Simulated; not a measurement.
# Zn6Pr6, r2SCAN: a self-consistent calculation at fixed positions

Program: an electronic-structure code (development build), plane waves with its own PAW datasets. The cell is a slab in vacuum. It was generated, and needn't be a real material.

## Input

Lengths are in Å, energies in eV and positions fractional. Keys for the starting density, mixing and convergence are left out.

```yaml
crystal:
  lattice:
    - [3.538489, 0.0, 0.0]
    - [0.307554, 5.251765, 0.0]
    - [0.0, 0.0, 30.64061993]
  atoms:
    - { symbol: Zn, position: [0.538543, 0.176941, 0.27740953] }
    - { symbol: Zn, position: [0.699479, 0.748813, 0.37950603] }
    - { symbol: Zn, position: [0.582561, 0.207221, 0.46634888] }
    - { symbol: Zn, position: [0.608685, 0.698295, 0.53967117] }
    - { symbol: Zn, position: [0.787166, 0.16632, 0.62199093] }
    - { symbol: Zn, position: [0.787962, 0.644092, 0.72259047] }
    - { symbol: Pr, position: [0.064433, 0.684277, 0.28918203] }
    - { symbol: Pr, position: [0.155951, 0.219059, 0.36110256] }
    - { symbol: Pr, position: [0.079647, 0.731303, 0.44707737] }
    - { symbol: Pr, position: [0.262223, 0.120418, 0.54426773] }
    - { symbol: Pr, position: [0.311511, 0.757831, 0.62624791] }
    - { symbol: Pr, position: [0.351937, 0.154965, 0.70949493] }
kpoints:
  mp_grid: { grid: [5, 4, 1], shift: [0.5, 0.5, 0.0] }
magnetization:
  spin_polarized: false
scf:
  occupations: { method: gaussian, width: 0.2713 }
hamiltonian:
  pseudopotentials: { kind: paw }
  xc: r2scan
efield:
  axis: 3
  dipole_correction: true
  amplitude: -0.087
basis:
  ecutwfc: 500
```

## Result

- Free energy: -61636.4952 eV per cell, -5136.3746 eV per atom (its zero depends on the PAW datasets)
- Energy extrapolated to zero smearing: -61635.4904 eV per cell
- Valence electrons: 150
- k-points at the start of the run: 10
- Spin: not polarised

Electrons near each atom are the smooth valence density's integral over a sphere (radii in Å: Zn 1.40, Pr 1.40). The spheres may overlap, only waves up to 11 Å⁻¹ are summed, and the values aren't ionic charges.

| Atom | Electrons |
|---|---|
| Zn 1 | 11.16 |
| Zn 2 | 11.51 |
| Zn 3 | 11.21 |
| Zn 4 | 11.36 |
| Zn 5 | 11.40 |
| Zn 6 | 11.07 |
| Pr 7 | 10.43 |
| Pr 8 | 10.43 |
| Pr 9 | 10.51 |
| Pr 10 | 10.58 |
| Pr 11 | 10.50 |
| Pr 12 | 10.41 |

Long-wave Fourier components of the smooth valence density, as its integral over the cell times exp(-iG·r), in electrons:

| h k l | d, Å | Re | Im |
|---|---|---|---|
| 0 0 1 | 30.641 | -92.9 | -0.84 |
| 0 0 2 | 15.320 | -3.78 | -0.06 |
| 0 0 3 | 10.213 | 29.6 | 2.09 |
| 0 0 4 | 7.660 | 6.39 | -3.10 |
| 0 0 5 | 6.128 | -18.2 | 2.06 |
| 0 1 0 | 5.252 | 12.6 | 4.08 |
| 0 1 1 | 5.176 | -12.2 | -2.89 |
| 0 1 -1 | 5.176 | -8.81 | -5.38 |
| 0 0 6 | 5.107 | -10.5 | 0.08 |
| 0 1 2 | 4.968 | 1.47 | -2.80 |
| 0 1 -2 | 4.968 | 8.22 | 9.53 |
| 0 1 3 | 4.670 | 9.20 | 8.12 |
| 0 1 -3 | 4.670 | -5.59 | -8.99 |
| 0 0 7 | 4.377 | 18.9 | -1.69 |

This state isn't known to be the ground state.
